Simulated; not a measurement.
# Ti6S8P2, a composed functional: a self-consistent calculation at fixed positions

Program: an electronic-structure code (development build), plane waves with its own PAW datasets. The cell is a known structure type with other elements put in, at an estimated volume. It was generated, and needn't be a real material.

## Input

Lengths are in Å, energies in eV and positions fractional. Keys for the starting density, mixing and convergence are left out.

```yaml
crystal:
  lattice:
    - [6.47847718, 0.0, 0.0]
    - [0.0, 7.45125127, 0.0]
    - [0.0, 0.0, 6.19767614]
  atoms:
    - { symbol: Ti, position: [0.165, 0.0, 0.5] }
    - { symbol: Ti, position: [0.835, 0.5, 0.0] }
    - { symbol: S, position: [0.33, 0.255, 0.367] }
    - { symbol: S, position: [0.67, 0.245, 0.867] }
    - { symbol: S, position: [0.67, 0.755, 0.867] }
    - { symbol: S, position: [0.33, 0.745, 0.367] }
    - { symbol: P, position: [0.82, 0.0, 0.0] }
    - { symbol: P, position: [0.18, 0.5, 0.5] }
    - { symbol: Ti, position: [0.333, 0.245, 0.99] }
    - { symbol: Ti, position: [0.667, 0.255, 0.49] }
    - { symbol: Ti, position: [0.667, 0.745, 0.49] }
    - { symbol: Ti, position: [0.333, 0.755, 0.99] }
    - { symbol: S, position: [0.83, 0.0, 0.36] }
    - { symbol: S, position: [0.17, 0.5, 0.86] }
    - { symbol: S, position: [0.14, 0.0, 0.875] }
    - { symbol: S, position: [0.86, 0.5, 0.375] }
kpoints:
  mp_grid: { grid: [3, 3, 3], shift: [0.5, 0.0, 0.5] }
magnetization:
  spin_polarized: false
scf:
  occupations: { method: fermi_dirac, width: 0.1008 }
  lower_state_search: "off"
hamiltonian:
  pseudopotentials: { kind: paw }
  xc:
    exchange: { pbe: { weight: 1.0, kappa: 1.199, mu: 0.2291 } }
    correlation: pbesol
basis:
  ecutwfc: 420
```

## Result

- Free energy: -23859.7763 eV per cell, -1491.2360 eV per atom (its zero depends on the PAW datasets)
- Energy extrapolated to zero smearing: -23859.4500 eV per cell
- Valence electrons: 130
- k-points at the start of the run: 8
- Spin: not polarised

Electrons near each atom are the smooth valence density's integral over a sphere (radii in Å: Ti 1.40, S 1.32, P 1.39). The spheres may overlap, only waves up to 11 Å⁻¹ are summed, and the values aren't ionic charges.

| Atom | Electrons |
|---|---|
| Ti 1 | 11.16 |
| Ti 2 | 11.16 |
| S 3 | 5.69 |
| S 4 | 5.69 |
| S 5 | 5.69 |
| S 6 | 5.69 |
| P 7 | 4.86 |
| P 8 | 4.86 |
| Ti 9 | 11.18 |
| Ti 10 | 11.18 |
| Ti 11 | 11.18 |
| Ti 12 | 11.18 |
| S 13 | 5.70 |
| S 14 | 5.70 |
| S 15 | 5.71 |
| S 16 | 5.71 |

Long-wave Fourier components of the smooth valence density, as its integral over the cell times exp(-iG·r), in electrons:

| h k l | d, Å | Re | Im |
|---|---|---|---|
| 1 0 0 | 6.479 | -5.41 | 0.00 |
| 1 1 0 | 4.889 | 0.00 | -10.3 |
| 1 -1 0 | 4.889 | 0.00 | -10.3 |
| 0 1 1 | 4.765 | -10.5 | -0.06 |
| 0 1 -1 | 4.765 | -10.5 | 0.06 |
| 1 0 1 | 4.478 | 1.32 | -10.1 |
| 1 0 -1 | 4.478 | -1.32 | -10.1 |
| 1 1 1 | 3.838 | -6.25 | 0.42 |
| 1 1 -1 | 3.838 | -6.25 | -0.42 |
| 1 -1 1 | 3.838 | -6.25 | 0.42 |
| 1 -1 -1 | 3.838 | -6.25 | -0.42 |
| 0 2 0 | 3.726 | -11.8 | 0.00 |
| 2 0 0 | 3.239 | -36.2 | 0.00 |
| 1 2 0 | 3.230 | 37.2 | 0.00 |

This state isn't known to be the ground state.
